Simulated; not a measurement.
# S2Sn, a composed functional: a self-consistent calculation at fixed positions

Program: an electronic-structure code (development build), plane waves with its own PAW datasets. The cell matches entry 7038069 of the Crystallography Open Database, at 0.994 times its volume per atom.

## Input

Lengths are in Å, energies in eV and positions fractional. Keys for the starting density, mixing and convergence are left out.

```yaml
crystal:
  lattice:
    - [3.61415339, 0.0, 0.0]
    - [-1.8070767, 3.12994765, 0.0]
    - [0.0, 0.0, 5.63853836]
  atoms:
    - { symbol: S, position: [0.6667, 0.3333, 0.7435] }
    - { symbol: S, position: [0.3333, 0.6667, 0.2565] }
    - { symbol: Sn, position: [0.0, 0.0, 0.0] }
kpoints:
  mp_grid: { grid: [6, 6, 3], shift: [0.0, 0.0, 0.0] }
magnetization:
  spin_polarized: false
scf:
  occupations: { method: cold, width: 0.2292 }
  lower_state_search: "off"
hamiltonian:
  pseudopotentials: { kind: paw }
  xc: { exchange: { b88: 0.31, pbe: 0.69 }, correlation: pbesol }
basis:
  ecutwfc: 420
```

## Result

- Free energy: -7852.4555 eV per cell, -2617.4852 eV per atom (its zero depends on the PAW datasets)
- Energy extrapolated to zero smearing: -7852.4555 eV per cell
- Valence electrons: 26
- k-points at the start of the run: 34
- Spin: not polarised

Electrons near each atom are the smooth valence density's integral over a sphere (radii in Å: S 1.32, Sn 1.40). The spheres may overlap, only waves up to 11 Å⁻¹ are summed, and the values aren't ionic charges.

| Atom | Electrons |
|---|---|
| S 1 | 5.36 |
| S 2 | 5.36 |
| Sn 3 | 12.35 |

Long-wave Fourier components of the smooth valence density, as its integral over the cell times exp(-iG·r), in electrons:

| h k l | d, Å | Re | Im |
|---|---|---|---|
| 0 0 1 | 5.638 | 11.2 | 0.00 |
| 1 -1 0 | 3.130 | 5.54 | 0.00 |
| 0 1 0 | 3.130 | 5.54 | 0.00 |
| 1 0 0 | 3.130 | 5.54 | 0.00 |
| 0 0 2 | 2.819 | 3.07 | 0.00 |
| 1 -1 1 | 2.737 | 11.4 | 0.00 |
| 1 -1 -1 | 2.737 | 3.65 | 0.00 |
| 0 1 1 | 2.737 | 11.4 | 0.00 |
| 0 1 -1 | 2.737 | 3.65 | 0.00 |
| 1 0 1 | 2.737 | 3.65 | 0.00 |
| 1 0 -1 | 2.737 | 11.4 | 0.00 |
| 1 -1 2 | 2.095 | 6.56 | 0.00 |
| 1 -1 -2 | 2.095 | 6.58 | 0.00 |
| 0 1 2 | 2.095 | 6.56 | 0.00 |

This state isn't known to be the ground state.
